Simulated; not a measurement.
# ONH, B3LYP: a self-consistent calculation at fixed positions

Program: an electronic-structure code (development build), plane waves with its own PAW datasets. The system is an isolated atom, molecule or cluster in a periodic box.

## Input

Lengths are in Å, energies in eV and positions fractional. Keys for the starting density, mixing and convergence are left out.

```yaml
crystal:
  lattice:
    - [8.559771, 0.0, 0.0]
    - [0.0, 8.918517, 0.0]
    - [0.0, 0.0, 8.953708]
  atoms:
    - { symbol: O, position: [0.548195661, 0.433630573, 0.431926265] }
    - { symbol: "N", position: [0.451804339, 0.519414684, 0.464880033] }
    - { symbol: H, position: [0.452533041, 0.566369427, 0.568073735] }
kpoints:
  mp_grid: { grid: [1, 1, 1], shift: [0, 0, 0] }
magnetization:
  spin_polarized: false
scf:
  occupations: { method: fixed }
hamiltonian:
  pseudopotentials: { kind: paw }
  xc: b3lyp
basis:
  ecutwfc: 420
```

## Result

- Free energy: -967.3406 eV per cell, -322.4469 eV per atom (its zero depends on the PAW datasets)
- Valence electrons: 12
- k-points at the start of the run: 1
- Spin: not polarised

Electrons near each atom are the smooth valence density's integral over a sphere (radii in Å: O 0.95, N 1.02, H 0.66). The spheres may overlap, only waves up to 11 Å⁻¹ are summed, and the values aren't ionic charges.

| Atom | Electrons |
|---|---|
| O 1 | 6.05 |
| N 2 | 5.82 |
| H 3 | 0.99 |

Long-wave Fourier components of the smooth valence density, as its integral over the cell times exp(-iG·r), in electrons:

| h k l | d, Å | Re | Im |
|---|---|---|---|
| 0 0 1 | 8.954 | -10.7 | -3.22 |
| 0 1 0 | 8.918 | -10.8 | -1.47 |
| 1 0 0 | 8.560 | -10.8 | 0.05 |
| 0 1 1 | 6.319 | 8.74 | 4.14 |
| 0 1 -1 | 6.319 | 10.6 | -1.64 |
| 1 0 1 | 6.187 | 10.1 | 2.92 |
| 1 0 -1 | 6.187 | 9.25 | -2.89 |
| 1 1 0 | 6.176 | 10.8 | 1.41 |
| 1 -1 0 | 6.176 | 8.78 | -1.30 |
| 1 1 1 | 5.084 | -9.12 | -4.16 |
| 1 1 -1 | 5.084 | -10.2 | 1.65 |
| 1 -1 1 | 5.084 | -9.09 | -1.27 |
| 1 -1 -1 | 5.084 | -6.66 | 3.34 |
| 0 0 2 | 4.477 | 7.49 | 5.22 |

This state isn't known to be the ground state.
